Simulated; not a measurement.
# F6FeNb, revPBE: a self-consistent calculation at fixed positions

Program: an electronic-structure code (development build), plane waves with its own PAW datasets. The cell is strained, with displaced atoms. It was generated, and needn't be a real material.

## Input

Lengths are in Å, energies in eV and positions fractional. Keys for the starting density, mixing and convergence are left out.

```yaml
crystal:
  lattice:
    - [5.482106, 0.070986, 0.020677]
    - [-2.679577, 4.786831, -0.05045]
    - [-2.702667, 1.531865, 4.65244]
  atoms:
    - { symbol: F, position: [0.400266, 0.29447, 0.236141] }
    - { symbol: F, position: [0.730427, 0.80785, 0.241386] }
    - { symbol: F, position: [0.164066, 0.675842, 0.249837] }
    - { symbol: F, position: [0.658509, 0.716719, 0.759302] }
    - { symbol: F, position: [0.234338, 0.148624, 0.747952] }
    - { symbol: F, position: [0.850731, 0.312266, 0.802042] }
    - { symbol: Fe, position: [0.987087, 0.031825, 0.952946] }
    - { symbol: Nb, position: [0.511991, 0.501254, 0.518472] }
kpoints:
  mp_grid: { grid: [4, 4, 4], shift: [0.0, 0.5, 0.0] }
magnetization:
  spin_polarized: false
scf:
  occupations: { method: fermi_dirac, width: 0.0268 }
  lower_state_search: "off"
hamiltonian:
  pseudopotentials: { kind: paw }
  xc: revpbe
basis:
  ecutwfc: 420
```

## Result

- Free energy: -13901.4470 eV per cell, -1737.6809 eV per atom (its zero depends on the PAW datasets)
- Energy extrapolated to zero smearing: -13901.4356 eV per cell
- Valence electrons: 71
- k-points at the start of the run: 32
- Spin: not polarised

Electrons near each atom are the smooth valence density's integral over a sphere (radii in Å: F 0.96, Fe 1.40, Nb 1.40). The spheres may overlap, only waves up to 11 Å⁻¹ are summed, and the values aren't ionic charges.

| Atom | Electrons |
|---|---|
| F 1 | 6.69 |
| F 2 | 6.71 |
| F 3 | 6.68 |
| F 4 | 6.77 |
| F 5 | 6.73 |
| F 6 | 6.80 |
| Fe 7 | 16.18 |
| Nb 8 | 11.55 |

Long-wave Fourier components of the smooth valence density, as its integral over the cell times exp(-iG·r), in electrons:

| h k l | d, Å | Re | Im |
|---|---|---|---|
| 0 0 1 | 4.676 | 6.94 | 4.51 |
| 0 1 0 | 4.583 | 1.69 | -1.86 |
| 1 0 0 | 4.555 | 2.52 | 2.96 |
| 1 -1 -1 | 4.447 | 5.20 | -1.40 |
| 1 0 -1 | 3.974 | 27.7 | -3.73 |
| 0 1 1 | 3.941 | 29.7 | 1.04 |
| 1 -1 0 | 3.939 | 29.6 | 2.12 |
| 0 1 -1 | 2.859 | 6.76 | -8.14 |
| 1 0 1 | 2.833 | 11.1 | 7.41 |
| 1 1 0 | 2.804 | 8.06 | -2.92 |
| 1 -1 -2 | 2.793 | 8.98 | 2.51 |
| 1 -2 -1 | 2.742 | 3.11 | 2.14 |
| 2 -1 -1 | 2.740 | 1.21 | -1.01 |
| 1 -1 1 | 2.427 | 1.06 | 7.76 |

This state isn't known to be the ground state.
